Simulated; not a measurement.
# Ni4B2O8, PBE: a self-consistent calculation at fixed positions

Program: an electronic-structure code (development build), plane waves with its own PAW datasets. The cell is a known structure type with other elements put in, at an estimated volume. It was generated, and needn't be a real material.

## Input

Lengths are in Å, energies in eV and positions fractional. Keys for the starting density, mixing and convergence are left out.

```yaml
crystal:
  lattice:
    - [0.0, 3.870715, 3.870715]
    - [3.870715, 0.0, 3.870715]
    - [3.870715, 3.870715, 0.0]
  atoms:
    - { symbol: Ni, position: [0.625, 0.625, 0.625], spin: 2.0 }
    - { symbol: Ni, position: [0.125, 0.625, 0.625], spin: 2.0 }
    - { symbol: Ni, position: [0.625, 0.625, 0.125], spin: 2.0 }
    - { symbol: Ni, position: [0.625, 0.125, 0.625], spin: 2.0 }
    - { symbol: B, position: [0.0, 0.0, 0.0] }
    - { symbol: B, position: [0.25, 0.25, 0.25] }
    - { symbol: O, position: [0.368, 0.368, 0.368] }
    - { symbol: O, position: [0.354, 0.882, 0.882] }
    - { symbol: O, position: [0.368, 0.368, 0.896] }
    - { symbol: O, position: [0.882, 0.354, 0.882] }
    - { symbol: O, position: [0.896, 0.368, 0.368] }
    - { symbol: O, position: [0.882, 0.882, 0.882] }
    - { symbol: O, position: [0.368, 0.896, 0.368] }
    - { symbol: O, position: [0.882, 0.882, 0.354] }
kpoints:
  mp_grid: { grid: [4, 4, 4], shift: [0.0, 0.0, 0.0] }
magnetization:
  spin_polarized: true
scf:
  occupations: { method: fermi_dirac }
hamiltonian:
  pseudopotentials: { kind: paw }
  xc: pbe
basis:
  ecutwfc: 420
```

## Result

- Free energy: -28206.1067 eV per cell, -2014.7219 eV per atom (its zero depends on the PAW datasets)
- Energy extrapolated to zero smearing: -28205.9904 eV per cell
- Valence electrons: 126
- k-points at the start of the run: 8
- Spin: collinear
- Total spin moment of the cell: about 6.0 μB

Electrons near each atom are the smooth valence density's integral over a sphere (radii in Å: Ni 1.38, B 1.15, O 0.95). The spheres may overlap, only waves up to 11 Å⁻¹ are summed, and the values aren't ionic charges. The spin moments are the program's own, from other spheres that don't overlap.

| Atom | Electrons | Spin moment, μB |
|---|---|---|
| Ni 1 | 18.26 | 1.19 |
| Ni 2 | 18.26 | 1.19 |
| Ni 3 | 18.26 | 1.19 |
| Ni 4 | 18.26 | 1.19 |
| B 5 | 3.80 | 0.03 |
| B 6 | 3.80 | 0.03 |
| O 7 | 5.76 | 0.12 |
| O 8 | 5.76 | 0.12 |
| O 9 | 5.76 | 0.12 |
| O 10 | 5.76 | 0.12 |
| O 11 | 5.76 | 0.12 |
| O 12 | 5.76 | 0.12 |
| O 13 | 5.76 | 0.12 |
| O 14 | 5.76 | 0.12 |

Long-wave Fourier components of the smooth valence density, as its integral over the cell times exp(-iG·r), in electrons:

| h k l | d, Å | Re | Im |
|---|---|---|---|
| 0 0 1 | 4.470 | -18.1 | 18.1 |
| 0 1 0 | 4.470 | -18.1 | 18.1 |
| 1 0 0 | 4.470 | -18.1 | 18.1 |
| 1 1 1 | 4.470 | -18.1 | -18.1 |
| 1 2 1 | 2.737 | 2.09 | 0.00 |
| 2 1 1 | 2.737 | 2.09 | 0.00 |
| 0 1 -1 | 2.737 | 2.09 | 0.00 |
| 1 0 -1 | 2.737 | 2.09 | 0.00 |
| 1 1 2 | 2.737 | 2.09 | 0.00 |
| 1 -1 0 | 2.737 | 2.09 | 0.00 |
| 0 1 2 | 2.334 | 17.7 | 17.7 |
| 0 2 1 | 2.334 | 17.7 | 17.7 |
| 1 0 2 | 2.334 | 17.7 | 17.7 |
| 1 1 -1 | 2.334 | 17.7 | -17.7 |

This state isn't known to be the ground state.
